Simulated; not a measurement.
# Sn4Zn3Ba2, a composed functional: a self-consistent calculation at fixed positions

Program: an electronic-structure code (development build), plane waves with its own PAW datasets. The cell is a crystal's, with a point defect. It was generated, and needn't be a real material.

## Input

Lengths are in Å, energies in eV and positions fractional. Keys for the starting density, mixing and convergence are left out.

```yaml
crystal:
  lattice:
    - [4.865424, 0.038096, -0.153321]
    - [0.038096, 4.537251, 0.106688]
    - [-0.37039, 0.257734, 10.788622]
  atoms:
    - { symbol: Sn, position: [0.965051, 0.505245, 0.88618] }
    - { symbol: Sn, position: [0.562028, 0.959831, 0.162014] }
    - { symbol: Zn, position: [0.990916, 0.449196, 0.60077] }
    - { symbol: Zn, position: [0.445003, 0.027852, 0.395848] }
    - { symbol: Ba, position: [0.003848, 0.58827, 0.275889] }
    - { symbol: Ba, position: [0.449473, 0.99884, 0.768146] }
    - { symbol: Sn, position: [0.039254, 0.007069, 0.521553] }
    - { symbol: Sn, position: [0.466239, 0.455953, 0.516925] }
    - { symbol: Zn, position: [0.09597, 0.05372, 0.987331] }
kpoints:
  mp_grid: { grid: [4, 4, 2], shift: [0.0, 0.5, 0.0] }
magnetization:
  spin_polarized: false
scf:
  occupations: { method: fermi_dirac, width: 0.0985 }
  lower_state_search: "off"
hamiltonian:
  pseudopotentials: { kind: paw }
  xc: { exchange: slater, correlation: vwn5 }
basis:
  ecutwfc: 420
```

## Result

- Free energy: -44820.4979 eV per cell, -4980.0553 eV per atom (its zero depends on the PAW datasets)
- Energy extrapolated to zero smearing: -44820.4175 eV per cell
- Valence electrons: 112
- k-points at the start of the run: 16
- Spin: not polarised

Electrons near each atom are the smooth valence density's integral over a sphere (radii in Å: Sn 1.40, Zn 1.40, Ba 1.40). The spheres may overlap, only waves up to 11 Å⁻¹ are summed, and the values aren't ionic charges.

| Atom | Electrons |
|---|---|
| Sn 1 | 12.35 |
| Sn 2 | 12.28 |
| Zn 3 | 11.70 |
| Zn 4 | 11.58 |
| Ba 5 | 7.47 |
| Ba 6 | 7.42 |
| Sn 7 | 12.65 |
| Sn 8 | 12.54 |
| Zn 9 | 11.35 |

Long-wave Fourier components of the smooth valence density, as its integral over the cell times exp(-iG·r), in electrons:

| h k l | d, Å | Re | Im |
|---|---|---|---|
| 0 0 1 | 10.762 | -16.8 | 1.38 |
| 0 0 2 | 5.381 | 22.0 | 1.18 |
| 1 0 0 | 4.857 | 9.89 | -9.28 |
| 1 0 -1 | 4.541 | 6.61 | -11.5 |
| 0 1 0 | 4.533 | 10.8 | -5.44 |
| 1 0 1 | 4.321 | 10.9 | 21.6 |
| 0 1 1 | 4.251 | 13.9 | -10.6 |
| 0 1 -1 | 4.107 | 1.34 | 20.5 |
| 1 0 -2 | 3.731 | 8.14 | -11.0 |
| 0 0 3 | 3.587 | -15.7 | 15.8 |
| 0 1 2 | 3.552 | 1.98 | -10.1 |
| 1 0 2 | 3.492 | 17.5 | -8.95 |
| 0 1 -2 | 3.387 | 2.72 | -10.7 |
| 1 1 0 | 3.345 | -20.2 | -9.90 |

This state isn't known to be the ground state.
